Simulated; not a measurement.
# SbSe4Na3, PBE: a self-consistent calculation at fixed positions

Program: an electronic-structure code (development build), plane waves with its own PAW datasets. The cell is strained, with displaced atoms. It was generated, and needn't be a real material.

## Input

Lengths are in Å, energies in eV and positions fractional. Keys for the starting density, mixing and convergence are left out.

```yaml
crystal:
  lattice:
    - [-3.778878, 3.841921, 3.875851]
    - [3.801563, -3.809469, 3.866084]
    - [3.778604, 3.809195, -3.843399]
  atoms:
    - { symbol: Sb, position: [0.014643, 0.032701, 0.008342] }
    - { symbol: Se, position: [0.391184, 0.380479, 0.38399] }
    - { symbol: Se, position: [0.643632, 0.031102, 0.030624] }
    - { symbol: Se, position: [0.081703, 0.039218, 0.639007] }
    - { symbol: Se, position: [0.03452, 0.65736, 0.029449] }
    - { symbol: Na, position: [0.96842, 0.483347, 0.492684] }
    - { symbol: Na, position: [0.504516, 0.002935, 0.526301] }
    - { symbol: Na, position: [0.472473, 0.482964, 0.975634] }
kpoints:
  mp_grid: { grid: [4, 4, 4], shift: [0.0, 0.5, 0.5] }
magnetization:
  spin_polarized: false
scf:
  occupations: { method: fermi_dirac }
  lower_state_search: "off"
hamiltonian:
  pseudopotentials: { kind: paw }
  xc: pbe
basis:
  ecutwfc: 420
```

## Result

- Free energy: -32825.4221 eV per cell, -4103.1778 eV per atom (its zero depends on the PAW datasets)
- Energy extrapolated to zero smearing: -32825.4209 eV per cell
- Valence electrons: 106
- k-points at the start of the run: 32
- Spin: not polarised

Electrons near each atom are the smooth valence density's integral over a sphere (radii in Å: Sb 1.40, Se 1.40, Na 1.40). The spheres may overlap, only waves up to 11 Å⁻¹ are summed, and the values aren't ionic charges.

| Atom | Electrons |
|---|---|
| Sb 1 | 13.14 |
| Se 2 | 15.03 |
| Se 3 | 14.97 |
| Se 4 | 14.94 |
| Se 5 | 14.95 |
| Na 6 | 8.19 |
| Na 7 | 8.18 |
| Na 8 | 8.23 |

Long-wave Fourier components of the smooth valence density, as the integral over the cell of the density times exp(-iG·r), in electrons:

| h k l | d, Å | Re | Im |
|---|---|---|---|
| 1 0 0 | 5.465 | 10.7 | -8.55 |
| 0 1 0 | 5.432 | 13.6 | -8.33 |
| 0 1 -1 | 5.419 | 11.2 | -0.04 |
| 1 0 -1 | 5.400 | 8.56 | 2.38 |
| 1 -1 0 | 5.385 | 11.1 | -4.12 |
| 0 0 1 | 5.385 | 12.5 | -2.36 |
| 1 1 -1 | 3.871 | -4.81 | 12.1 |
| 1 -1 1 | 3.825 | -1.52 | 8.41 |
| 1 -1 -1 | 3.790 | -5.20 | 0.28 |
| 1 1 0 | 3.158 | 2.58 | 21.6 |
| 2 0 -1 | 3.146 | -7.29 | -22.2 |
| 0 2 -1 | 3.140 | -8.09 | -30.0 |
| 1 0 1 | 3.136 | 7.59 | 21.4 |
| 2 -1 0 | 3.130 | -8.39 | -35.1 |

This state isn't known to be the ground state.
